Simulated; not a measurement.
# Ga2Re, a composed functional: a self-consistent calculation at fixed positions

Program: an electronic-structure code (development build), plane waves with its own PAW datasets. The cell is a known structure type with other elements put in, then strained and with its atoms displaced. It was generated, and needn't be a real material.

## Input

Lengths are in Å, energies in eV and positions fractional. Keys for the starting density, mixing and convergence are left out.

```yaml
crystal:
  lattice:
    - [-0.023119, 3.242148, 0.041644]
    - [3.159293, -0.023001, -0.032754]
    - [1.608281, 1.558731, -3.835173]
  atoms:
    - { symbol: Ga, position: [0.335601, 0.296711, 0.410355] }
    - { symbol: Ga, position: [0.650283, 0.669724, 0.702574] }
    - { symbol: Re, position: [0.961241, 0.967028, 0.01836] }
kpoints:
  mp_grid: { grid: [6, 6, 5], shift: [0.0, 0.0, 0.0] }
magnetization:
  spin_polarized: false
scf:
  occupations: { method: gaussian, width: 0.0811 }
  lower_state_search: "off"
hamiltonian:
  pseudopotentials: { kind: paw }
  xc: { exchange: pbe, correlation: lyp }
basis:
  ecutwfc: 420
```

## Result

- Free energy: -18418.6724 eV per cell, -6139.5575 eV per atom (its zero depends on the PAW datasets)
- Energy extrapolated to zero smearing: -18418.6672 eV per cell
- Valence electrons: 41
- k-points at the start of the run: 92
- Spin: not polarised

Electrons near each atom are the smooth valence density's integral over a sphere (radii in Å: Ga 1.40, Re 1.40). The spheres may overlap, only waves up to 11 Å⁻¹ are summed, and the values aren't ionic charges.

| Atom | Electrons |
|---|---|
| Ga 1 | 12.85 |
| Ga 2 | 12.93 |
| Re 3 | 14.04 |

Long-wave Fourier components of the smooth valence density, as its integral over the cell times exp(-iG·r), in electrons:

| h k l | d, Å | Re | Im |
|---|---|---|---|
| 0 0 1 | 3.838 | -1.45 | 3.18 |
| 1 0 0 | 3.014 | -1.94 | 1.59 |
| 1 0 1 | 2.958 | 2.45 | 2.91 |
| 0 1 1 | 2.942 | -0.57 | 2.99 |
| 0 1 0 | 2.900 | 0.93 | 0.93 |
| 1 -1 0 | 2.278 | 20.8 | -0.71 |
| 1 1 1 | 2.246 | 20.1 | -1.24 |
| 1 0 -1 | 2.034 | 17.2 | 7.05 |
| 0 1 2 | 2.009 | 15.8 | -7.92 |
| 1 -1 -1 | 1.988 | -1.56 | -1.16 |
| 1 0 2 | 1.984 | 14.6 | -8.00 |
| 0 1 -1 | 1.968 | 15.9 | 7.23 |
| 1 1 0 | 1.942 | -3.62 | 0.70 |
| 1 1 2 | 1.936 | -3.41 | 5.64 |

This state isn't known to be the ground state.
